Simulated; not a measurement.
# YTaBa2O6, a composed functional: a self-consistent calculation at fixed positions

Program: an electronic-structure code (development build), plane waves with its own PAW datasets. The cell is strained, with displaced atoms. It was generated, and needn't be a real material.

## Input

Lengths are in Å, energies in eV and positions fractional. Keys for the starting density, mixing and convergence are left out.

```yaml
crystal:
  lattice:
    - [-0.013575, 4.10605, 4.09066]
    - [4.087293, -0.012023, 4.089108]
    - [4.084051, 4.101255, -0.008781]
  atoms:
    - { symbol: "Y", position: [0.98305, 0.009971, 0.9969] }
    - { symbol: Ta, position: [0.494366, 0.501874, 0.511414] }
    - { symbol: Ba, position: [0.247956, 0.248565, 0.257647] }
    - { symbol: Ba, position: [0.753121, 0.743728, 0.758193] }
    - { symbol: O, position: [0.744098, 0.258417, 0.248681] }
    - { symbol: O, position: [0.257412, 0.746434, 0.266599] }
    - { symbol: O, position: [0.261932, 0.726826, 0.744921] }
    - { symbol: O, position: [0.724267, 0.259575, 0.739477] }
    - { symbol: O, position: [0.277522, 0.257446, 0.737705] }
    - { symbol: O, position: [0.73508, 0.733226, 0.261271] }
kpoints:
  mp_grid: { grid: [4, 4, 4], shift: [0.5, 0.0, 0.5] }
magnetization:
  spin_polarized: false
scf:
  occupations: { method: fermi_dirac }
  lower_state_search: "off"
hamiltonian:
  pseudopotentials: { kind: paw }
  xc: { exchange: { b88: 0.64, rpbe: 0.36 }, correlation: lyp }
basis:
  ecutwfc: 420
```

## Result

- Free energy: -29166.1227 eV per cell, -2916.6123 eV per atom (its zero depends on the PAW datasets)
- Energy extrapolated to zero smearing: -29166.1227 eV per cell
- Valence electrons: 80
- k-points at the start of the run: 32
- Spin: not polarised

Electrons near each atom are the smooth valence density's integral over a sphere (radii in Å: Y 1.40, Ta 1.40, Ba 1.40, O 0.95). The spheres may overlap, only waves up to 11 Å⁻¹ are summed, and the values aren't ionic charges.

| Atom | Electrons |
|---|---|
| Y 1 | 9.49 |
| Ta 2 | 12.48 |
| Ba 3 | 7.42 |
| Ba 4 | 7.42 |
| O 5 | 5.80 |
| O 6 | 5.79 |
| O 7 | 5.85 |
| O 8 | 5.87 |
| O 9 | 5.84 |
| O 10 | 5.83 |

Long-wave Fourier components of the smooth valence density, as the integral over the cell of the density times exp(-iG·r), in electrons:

| h k l | d, Å | Re | Im |
|---|---|---|---|
| 1 0 0 | 4.740 | -4.62 | 0.50 |
| 0 1 0 | 4.738 | -4.13 | -0.44 |
| 0 0 1 | 4.733 | -3.38 | 0.75 |
| 1 1 1 | 4.720 | -5.30 | 0.81 |
| 1 0 1 | 4.110 | 15.6 | 0.38 |
| 1 1 0 | 4.094 | 15.6 | 1.10 |
| 0 1 1 | 4.092 | 15.5 | -1.51 |
| 1 -1 0 | 2.906 | 9.00 | 0.27 |
| 0 1 -1 | 2.903 | 8.96 | 0.43 |
| 1 0 -1 | 2.898 | 8.96 | 2.85 |
| 2 1 1 | 2.898 | 9.38 | 0.58 |
| 1 1 2 | 2.894 | 8.98 | -1.48 |
| 1 2 1 | 2.891 | 9.06 | -1.43 |
| 1 -1 1 | 2.480 | -0.24 | 1.06 |

This state isn't known to be the ground state.
